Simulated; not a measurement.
# La2Au2Bi2, r2SCAN: a self-consistent calculation at fixed positions

Program: an electronic-structure code (development build), plane waves with its own PAW datasets. The cell is a known structure type with other elements put in, at an estimated volume. It was generated, and needn't be a real material.

## Input

Lengths are in Å, energies in eV and positions fractional. Keys for the starting density, mixing and convergence are left out.

```yaml
crystal:
  lattice:
    - [2.410793, 4.175613, 0.0]
    - [-2.410793, 4.175613, 0.0]
    - [0.0, 0.0, 8.725108]
  atoms:
    - { symbol: La, position: [0.3333, 0.3334, 0.25] }
    - { symbol: La, position: [0.6666, 0.6667, 0.75] }
    - { symbol: Au, position: [0.0, 0.0, 0.0] }
    - { symbol: Au, position: [0.0, 0.0, 0.5] }
    - { symbol: Bi, position: [0.3333, 0.3334, 0.75] }
    - { symbol: Bi, position: [0.6666, 0.6667, 0.25] }
kpoints:
  mp_grid: { grid: [4, 4, 2], shift: [0.0, 0.0, 0.0] }
magnetization:
  spin_polarized: false
scf:
  occupations: { method: gaussian, width: 0.2789 }
  lower_state_search: "off"
hamiltonian:
  pseudopotentials: { kind: paw }
  xc: r2scan
basis:
  ecutwfc: 500
```

## Result

- Free energy: -63677.8498 eV per cell, -10612.9750 eV per atom (its zero depends on the PAW datasets)
- Energy extrapolated to zero smearing: -63677.7692 eV per cell
- Valence electrons: 90
- k-points at the start of the run: 14
- Spin: not polarised

Electrons near each atom are the smooth valence density's integral over a sphere (radii in Å: La 1.40, Au 1.40, Bi 1.40). The spheres may overlap, only waves up to 11 Å⁻¹ are summed, and the values aren't ionic charges.

| Atom | Electrons |
|---|---|
| La 1 | 8.41 |
| La 2 | 8.41 |
| Au 3 | 17.74 |
| Au 4 | 17.74 |
| Bi 5 | 13.22 |
| Bi 6 | 13.22 |

Long-wave Fourier components of the smooth valence density, as its integral over the cell times exp(-iG·r), in electrons:

| h k l | d, Å | Re | Im |
|---|---|---|---|
| 0 0 2 | 4.363 | -4.87 | 0.00 |
| 0 1 0 | 4.176 | 12.8 | 0.01 |
| 1 0 0 | 4.176 | 12.8 | -0.01 |
| 1 1 0 | 4.176 | 12.8 | 0.00 |
| 0 1 1 | 3.767 | 7.47 | 0.00 |
| 0 1 -1 | 3.767 | -7.47 | 0.00 |
| 1 0 1 | 3.767 | 7.47 | 0.00 |
| 1 0 -1 | 3.767 | -7.47 | 0.00 |
| 1 1 1 | 3.767 | -7.48 | 0.00 |
| 1 1 -1 | 3.767 | 7.48 | 0.00 |
| 0 1 2 | 3.017 | 35.7 | 0.00 |
| 0 1 -2 | 3.017 | 35.7 | 0.00 |
| 1 0 2 | 3.017 | 35.7 | 0.00 |
| 1 0 -2 | 3.017 | 35.7 | 0.00 |

This state isn't known to be the ground state.
